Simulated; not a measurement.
# Na2, a composed functional: a self-consistent calculation at fixed positions

Program: an electronic-structure code (development build), plane waves with its own PAW datasets. The cell is a known structure type with other elements put in, at an estimated volume. It was generated, and needn't be a real material.

## Input

Lengths are in Å, energies in eV and positions fractional. Keys for the starting density, mixing and convergence are left out.

```yaml
crystal:
  lattice:
    - [1.602962, 2.776408, 0.0]
    - [-1.602962, 2.776408, 0.0]
    - [0.0, 0.0, 5.017926]
  atoms:
    - { symbol: Na, position: [0.33333, 0.33334, 0.25] }
    - { symbol: Na, position: [0.66666, 0.66667, 0.75] }
kpoints:
  mp_grid: { grid: [6, 6, 4], shift: [0.0, 0.0, 0.0] }
magnetization:
  spin_polarized: false
scf:
  occupations: { method: fermi_dirac }
  lower_state_search: "off"
hamiltonian:
  pseudopotentials: { kind: paw }
  xc: { exchange: r2scan, correlation: pbesol }
basis:
  ecutwfc: 500
```

## Result

- Free energy: -2980.1140 eV per cell, -1490.0570 eV per atom (its zero depends on the PAW datasets)
- Energy extrapolated to zero smearing: -2980.1077 eV per cell
- Valence electrons: 18
- k-points at the start of the run: 21
- Spin: not polarised

Electrons near each atom are the smooth valence density's integral over a sphere (radii in Å: Na 1.40). The spheres may overlap, only waves up to 11 Å⁻¹ are summed, and the values aren't ionic charges.

| Atom | Electrons |
|---|---|
| Na 1 | 8.38 |
| Na 2 | 8.38 |

Long-wave Fourier components of the smooth valence density, as its integral over the cell times exp(-iG·r), in electrons:

| h k l | d, Å | Re | Im |
|---|---|---|---|
| 0 1 0 | 2.776 | -6.37 | 0.00 |
| 1 0 0 | 2.776 | -6.37 | 0.00 |
| 1 1 0 | 2.776 | -6.37 | 0.00 |
| 0 0 2 | 2.509 | -12.2 | 0.00 |
| 0 1 1 | 2.429 | -10.4 | 0.00 |
| 0 1 -1 | 2.429 | 10.4 | 0.00 |
| 1 0 1 | 2.429 | -10.4 | 0.00 |
| 1 0 -1 | 2.429 | 10.4 | 0.00 |
| 1 1 1 | 2.429 | 10.4 | 0.00 |
| 1 1 -1 | 2.429 | -10.4 | 0.00 |
| 0 1 2 | 1.861 | 5.06 | 0.00 |
| 0 1 -2 | 1.861 | 5.06 | 0.00 |
| 1 0 2 | 1.861 | 5.06 | 0.00 |
| 1 0 -2 | 1.861 | 5.06 | 0.00 |

This state isn't known to be the ground state.
